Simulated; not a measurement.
# Ni2Y2In4, r2SCAN: a self-consistent calculation at fixed positions

Program: an electronic-structure code (development build), plane waves with its own PAW datasets. The cell is disordered. It was generated, and needn't be a real material.

## Input

Lengths are in Å, energies in eV and positions fractional. Keys for the starting density, mixing and convergence are left out.

```yaml
crystal:
  lattice:
    - [6.086398, -0.861789, -0.844173]
    - [-0.451424, 5.906505, 0.130218]
    - [-1.222668, -0.290012, 5.024328]
  atoms:
    - { symbol: Ni, position: [0.598867, 0.170115, 0.129706] }
    - { symbol: Ni, position: [0.269009, 0.911524, 0.209925] }
    - { symbol: "Y", position: [0.88422, 0.039526, 0.787799] }
    - { symbol: "Y", position: [0.063832, 0.456564, 0.303708] }
    - { symbol: In, position: [0.749014, 0.789061, 0.226084] }
    - { symbol: In, position: [0.340742, 0.462518, 0.93274] }
    - { symbol: In, position: [0.310097, 0.872407, 0.720151] }
    - { symbol: In, position: [0.503042, 0.289959, 0.55464] }
kpoints:
  mp_grid: { grid: [3, 3, 4], shift: [0.0, 0.0, 0.0] }
magnetization:
  spin_polarized: false
scf:
  occupations: { method: cold, width: 0.0796 }
  lower_state_search: "off"
hamiltonian:
  pseudopotentials: { kind: paw }
  xc: r2scan
basis:
  ecutwfc: 500
```

## Result

- Free energy: -41856.9767 eV per cell, -5232.1221 eV per atom (its zero depends on the PAW datasets)
- Energy extrapolated to zero smearing: -41856.9776 eV per cell
- Valence electrons: 110
- k-points at the start of the run: 19
- Spin: not polarised

Electrons near each atom are the smooth valence density's integral over a sphere (radii in Å: Ni 1.38, Y 1.40, In 1.40). The spheres may overlap, only waves up to 11 Å⁻¹ are summed, and the values aren't ionic charges.

| Atom | Electrons |
|---|---|
| Ni 1 | 17.75 |
| Ni 2 | 17.63 |
| Y 3 | 8.92 |
| Y 4 | 8.95 |
| In 5 | 11.67 |
| In 6 | 11.76 |
| In 7 | 11.77 |
| In 8 | 11.68 |

Long-wave Fourier components of the smooth valence density, as its integral over the cell times exp(-iG·r), in electrons:

| h k l | d, Å | Re | Im |
|---|---|---|---|
| 0 1 0 | 5.755 | 19.0 | -4.88 |
| 1 0 0 | 5.633 | -22.0 | -12.6 |
| 0 0 1 | 4.815 | 13.6 | -19.4 |
| 1 -1 0 | 4.610 | -16.0 | -12.4 |
| 1 0 -1 | 4.588 | -11.3 | -1.00 |
| 0 1 -1 | 3.894 | 0.89 | 5.32 |
| 1 -1 -1 | 3.768 | 9.28 | -6.40 |
| 1 1 0 | 3.618 | 7.73 | 16.0 |
| 0 1 1 | 3.520 | 8.82 | -6.83 |
| 1 1 -1 | 3.430 | 5.16 | -8.69 |
| 1 0 1 | 3.134 | -0.15 | 1.92 |
| 1 -1 1 | 3.016 | -13.5 | 18.4 |
| 2 0 -1 | 2.950 | 11.2 | -10.3 |
| 0 2 0 | 2.877 | 0.77 | 18.4 |

This state isn't known to be the ground state.
